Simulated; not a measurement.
# TeHF2, r2SCAN: a self-consistent calculation at fixed positions

Program: an electronic-structure code (development build), plane waves with its own PAW datasets. The system is an isolated atom, molecule or cluster in a periodic box.

## Input

Lengths are in Å, energies in eV and positions fractional. Keys for the starting density, mixing and convergence are left out.

```yaml
crystal:
  lattice:
    - [13.174193, 0.0, 0.0]
    - [0.0, 13.174193, 0.0]
    - [0.0, 0.0, 13.174193]
  atoms:
    - { symbol: Te, position: [0.5, 0.5, 0.5] }
    - { symbol: H, position: [0.615379686, 0.5, 0.547399915] }
    - { symbol: F, position: [0.433124237, 0.61583222, 0.554947376] }
    - { symbol: F, position: [0.433124237, 0.38416778, 0.554947376] }
kpoints:
  mp_grid: { grid: [1, 1, 1], shift: [0.0, 0.0, 0.0] }
magnetization:
  spin_polarized: true
scf:
  occupations: { method: fermi_dirac }
hamiltonian:
  pseudopotentials: { kind: paw }
  xc: r2scan
basis:
  ecutwfc: 500
```

## Result

- Free energy: -8626.6985 eV per cell, -2156.6746 eV per atom (its zero depends on the PAW datasets)
- Energy extrapolated to zero smearing: -8626.6924 eV per cell
- Valence electrons: 31
- k-points at the start of the run: 1
- Spin: collinear
- Total spin moment of the cell: about 1.0 μB

Electrons near each atom are the smooth valence density's integral over a sphere (radii in Å: Te 1.40, H 0.66, F 0.96). The spheres may overlap, only waves up to 11 Å⁻¹ are summed, and the values aren't ionic charges. The spin moments are the program's own, from other spheres that don't overlap.

| Atom | Electrons | Spin moment, μB |
|---|---|---|
| Te 1 | 14.44 | 0.06 |
| H 2 | 0.69 | 0.00 |
| F 3 | 6.73 | 0.13 |
| F 4 | 6.73 | 0.13 |

Long-wave Fourier components of the smooth valence density, as its integral over the cell times exp(-iG·r), in electrons:

| h k l | d, Å | Re | Im |
|---|---|---|---|
| 0 0 1 | 13.174 | -29.3 | 5.09 |
| 0 1 0 | 13.174 | -26.6 | 0.00 |
| 1 0 0 | 13.174 | -28.8 | -5.18 |
| 0 1 1 | 9.316 | 25.3 | -3.79 |
| 0 1 -1 | 9.316 | 25.3 | 3.79 |
| 1 0 1 | 9.316 | 29.0 | 0.27 |
| 1 0 -1 | 9.316 | 25.5 | 9.33 |
| 1 1 0 | 9.316 | 24.8 | 3.63 |
| 1 -1 0 | 9.316 | 24.8 | 3.63 |
| 1 1 1 | 7.606 | -24.9 | 0.00 |
| 1 1 -1 | 7.606 | -22.3 | -6.72 |
| 1 -1 1 | 7.606 | -24.9 | 0.00 |
| 1 -1 -1 | 7.606 | -22.3 | -6.72 |
| 0 0 2 | 6.587 | 24.8 | -9.14 |

This state isn't known to be the ground state.
